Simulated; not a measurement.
# Mg2C2F6, a composed functional: a self-consistent calculation at fixed positions

Program: an electronic-structure code (development build), plane waves with its own PAW datasets. The cell is a known structure type with other elements put in, at an estimated volume. It was generated, and needn't be a real material.

## Input

Lengths are in Å, energies in eV and positions fractional. Keys for the starting density, mixing and convergence are left out.

```yaml
crystal:
  lattice:
    - [4.854229, 0.0, 0.0]
    - [-2.427115, 4.203888, 0.0]
    - [-2.427115, 1.401296, 5.244526]
  atoms:
    - { symbol: Mg, position: [0.0, 0.0, 0.0] }
    - { symbol: Mg, position: [0.5, 0.5, 0.5] }
    - { symbol: C, position: [0.25, 0.75, 0.75] }
    - { symbol: C, position: [0.75, 0.25, 0.25] }
    - { symbol: F, position: [0.5274, 0.75, 0.75] }
    - { symbol: F, position: [0.25, 0.0274, 0.75] }
    - { symbol: F, position: [0.9726, 0.4726, 0.75] }
    - { symbol: F, position: [0.4726, 0.25, 0.25] }
    - { symbol: F, position: [0.75, 0.9726, 0.25] }
    - { symbol: F, position: [0.0274, 0.5274, 0.25] }
kpoints:
  mp_grid: { grid: [5, 5, 4], shift: [0.0, 0.0, 0.5] }
magnetization:
  spin_polarized: false
scf:
  occupations: { method: fermi_dirac }
  lower_state_search: "off"
hamiltonian:
  pseudopotentials: { kind: paw }
  xc: { exchange: r2scan, correlation: pbe }
basis:
  ecutwfc: 500
```

## Result

- Free energy: -9197.5284 eV per cell, -919.7528 eV per atom (its zero depends on the PAW datasets)
- Energy extrapolated to zero smearing: -9197.5044 eV per cell
- Valence electrons: 70
- k-points at the start of the run: 30
- Spin: not polarised

Electrons near each atom are the smooth valence density's integral over a sphere (radii in Å: Mg 1.40, C 1.06, F 0.96). The spheres may overlap, only waves up to 11 Å⁻¹ are summed, and the values aren't ionic charges.

| Atom | Electrons |
|---|---|
| Mg 1 | 8.93 |
| Mg 2 | 8.93 |
| C 3 | 5.56 |
| C 4 | 5.56 |
| F 5 | 6.94 |
| F 6 | 6.94 |
| F 7 | 6.94 |
| F 8 | 6.94 |
| F 9 | 6.94 |
| F 10 | 6.94 |

Long-wave Fourier components of the smooth valence density, as its integral over the cell times exp(-iG·r), in electrons:

| h k l | d, Å | Re | Im |
|---|---|---|---|
| 0 1 1 | 3.708 | 2.01 | 0.00 |
| 1 0 -1 | 3.708 | 2.01 | 0.00 |
| 1 -1 0 | 3.708 | 2.01 | 0.00 |
| 0 1 -1 | 2.872 | 24.4 | 0.00 |
| 1 0 1 | 2.872 | 24.4 | 0.00 |
| 1 -1 -2 | 2.872 | 24.4 | 0.00 |
| 0 0 2 | 2.622 | -19.3 | 0.00 |
| 2 -1 -1 | 2.427 | 4.44 | 0.00 |
| 1 1 0 | 2.427 | 4.44 | 0.00 |
| 1 -2 -1 | 2.427 | 4.44 | 0.00 |
| 1 1 -1 | 2.203 | -20.4 | 0.00 |
| 2 -1 -2 | 2.203 | 20.4 | 0.00 |
| 1 -2 0 | 2.203 | 20.4 | 0.00 |
| 1 -2 -2 | 2.203 | -20.4 | 0.00 |

This state isn't known to be the ground state.
